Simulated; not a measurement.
# Tl4O2, PBE: a self-consistent calculation at fixed positions

Program: an electronic-structure code (development build), plane waves with its own PAW datasets. The cell is strained, with displaced atoms. It was generated, and needn't be a real material.

## Input

Lengths are in Å, energies in eV and positions fractional. Keys for the starting density, mixing and convergence are left out.

```yaml
crystal:
  lattice:
    - [1.880981, 3.204332, 0.127785]
    - [-1.741798, 3.123975, 0.021743]
    - [0.334024, -1.799734, 12.507596]
  atoms:
    - { symbol: Tl, position: [0.292589, 0.315001, 0.874481] }
    - { symbol: Tl, position: [0.719014, 0.703302, 0.128006] }
    - { symbol: Tl, position: [0.138452, 0.094433, 0.366493] }
    - { symbol: Tl, position: [0.885079, 0.911385, 0.624154] }
    - { symbol: O, position: [0.4209, 0.433322, 0.250574] }
    - { symbol: O, position: [0.610691, 0.583978, 0.744486] }
kpoints:
  mp_grid: { grid: [6, 6, 2], shift: [0.0, 0.0, 0.5] }
magnetization:
  spin_polarized: false
scf:
  occupations: { method: fermi_dirac }
  lower_state_search: "off"
hamiltonian:
  pseudopotentials: { kind: paw }
  xc: pbe
basis:
  ecutwfc: 420
```

## Result

- Free energy: -46909.7840 eV per cell, -7818.2973 eV per atom (its zero depends on the PAW datasets)
- Energy extrapolated to zero smearing: -46909.7804 eV per cell
- Valence electrons: 64
- k-points at the start of the run: 36
- Spin: not polarised

Electrons near each atom are the smooth valence density's integral over a sphere (radii in Å: Tl 1.40, O 0.95). The spheres may overlap, only waves up to 11 Å⁻¹ are summed, and the values aren't ionic charges.

| Atom | Electrons |
|---|---|
| Tl 1 | 11.16 |
| Tl 2 | 11.18 |
| Tl 3 | 11.21 |
| Tl 4 | 11.18 |
| O 5 | 5.50 |
| O 6 | 5.47 |

Long-wave Fourier components of the smooth valence density, as its integral over the cell times exp(-iG·r), in electrons:

| h k l | d, Å | Re | Im |
|---|---|---|---|
| 0 0 1 | 12.531 | 0.00 | -0.64 |
| 0 0 2 | 6.265 | -12.9 | -0.41 |
| 0 0 3 | 4.177 | 1.03 | 1.51 |
| 1 0 0 | 3.205 | -0.75 | 0.13 |
| 1 1 0 | 3.139 | -4.83 | 0.20 |
| 1 1 -1 | 3.136 | -2.69 | 0.63 |
| 0 0 4 | 3.133 | -19.4 | -0.67 |
| 1 0 -1 | 3.113 | -6.60 | -0.29 |
| 1 0 1 | 3.098 | -11.7 | 0.72 |
| 0 1 0 | 3.066 | -1.21 | 0.51 |
| 0 1 -1 | 3.055 | -11.1 | 0.46 |
| 1 1 1 | 2.962 | -17.1 | 1.02 |
| 1 1 -2 | 2.954 | -9.63 | 2.16 |
| 0 1 1 | 2.906 | -11.2 | -0.35 |

This state isn't known to be the ground state.
